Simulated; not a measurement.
# Cr2Cl4, PBE +U: a self-consistent calculation at fixed positions

Program: an electronic-structure code (development build), plane waves with its own PAW datasets. The cell is a known structure type with other elements put in, at an estimated volume. It was generated, and needn't be a real material.

## Input

Lengths are in Å, energies in eV and positions fractional. Keys for the starting density, mixing and convergence are left out.

```yaml
crystal:
  lattice:
    - [1.77372887, 3.0721914, 0.0]
    - [5.32118662, -3.0721914, 0.0]
    - [0.0, 0.0, 5.85265656]
  atoms:
    - { symbol: Cr, position: [0.0, 0.0, 0.0], spin: 3.0 }
    - { symbol: Cr, position: [0.5, 0.5, 0.0], spin: -3.0 }
    - { symbol: Cl, position: [0.0, 0.33333, 0.25] }
    - { symbol: Cl, position: [0.5, 0.83333, 0.25] }
    - { symbol: Cl, position: [0.0, 0.66667, 0.75] }
    - { symbol: Cl, position: [0.5, 0.16667, 0.75] }
kpoints:
  mp_grid: { grid: [5, 3, 3], shift: [0.5, 0.0, 0.5] }
magnetization:
  spin_polarized: true
scf:
  occupations: { method: fermi_dirac }
  lower_state_search: "off"
hamiltonian:
  pseudopotentials: { kind: paw }
  xc: pbe
  hubbard: { projectors: atomic, sites: [{ species: Cr, l: d, u_eff: 2.14 }] }
basis:
  ecutwfc: 420
```

## Result

- Free energy: -11076.4467 eV per cell, -1846.0744 eV per atom (its zero depends on the PAW datasets)
- Energy extrapolated to zero smearing: -11076.3898 eV per cell
- Valence electrons: 56
- k-points at the start of the run: 15
- Spin: collinear
- Total spin moment of the cell: about 0.0 μB

Electrons near each atom are the smooth valence density's integral over a sphere (radii in Å: Cr 1.40, Cl 1.28). The spheres may overlap, only waves up to 11 Å⁻¹ are summed, and the values aren't ionic charges. The spin moments are the program's own, from other spheres that don't overlap.

| Atom | Electrons | Spin moment, μB |
|---|---|---|
| Cr 1 | 12.99 | 3.52 |
| Cr 2 | 12.99 | -3.52 |
| Cl 3 | 6.26 | -0.04 |
| Cl 4 | 6.26 | 0.04 |
| Cl 5 | 6.26 | -0.04 |
| Cl 6 | 6.26 | 0.04 |

Long-wave Fourier components of the smooth valence density, as the integral over the cell of the density times exp(-iG·r), in electrons:

| h k l | d, Å | Re | Im |
|---|---|---|---|
| 0 0 1 | 5.853 | 24.5 | 0.00 |
| 1 1 0 | 3.072 | 11.7 | 0.00 |
| 1 -1 0 | 3.072 | 11.7 | 0.00 |
| 0 2 0 | 3.072 | 11.7 | 0.00 |
| 0 0 2 | 2.926 | 4.96 | 0.00 |
| 1 1 1 | 2.720 | 7.06 | 0.00 |
| 1 1 -1 | 2.720 | 27.8 | 0.00 |
| 1 -1 1 | 2.720 | 27.8 | 0.00 |
| 1 -1 -1 | 2.720 | 7.06 | 0.00 |
| 0 2 1 | 2.720 | 28.0 | 0.00 |
| 0 2 -1 | 2.720 | 7.08 | 0.00 |
| 1 1 2 | 2.119 | 17.5 | 0.00 |
| 1 1 -2 | 2.119 | 17.7 | 0.00 |
| 1 -1 2 | 2.119 | 17.7 | 0.00 |

This state isn't known to be the ground state.
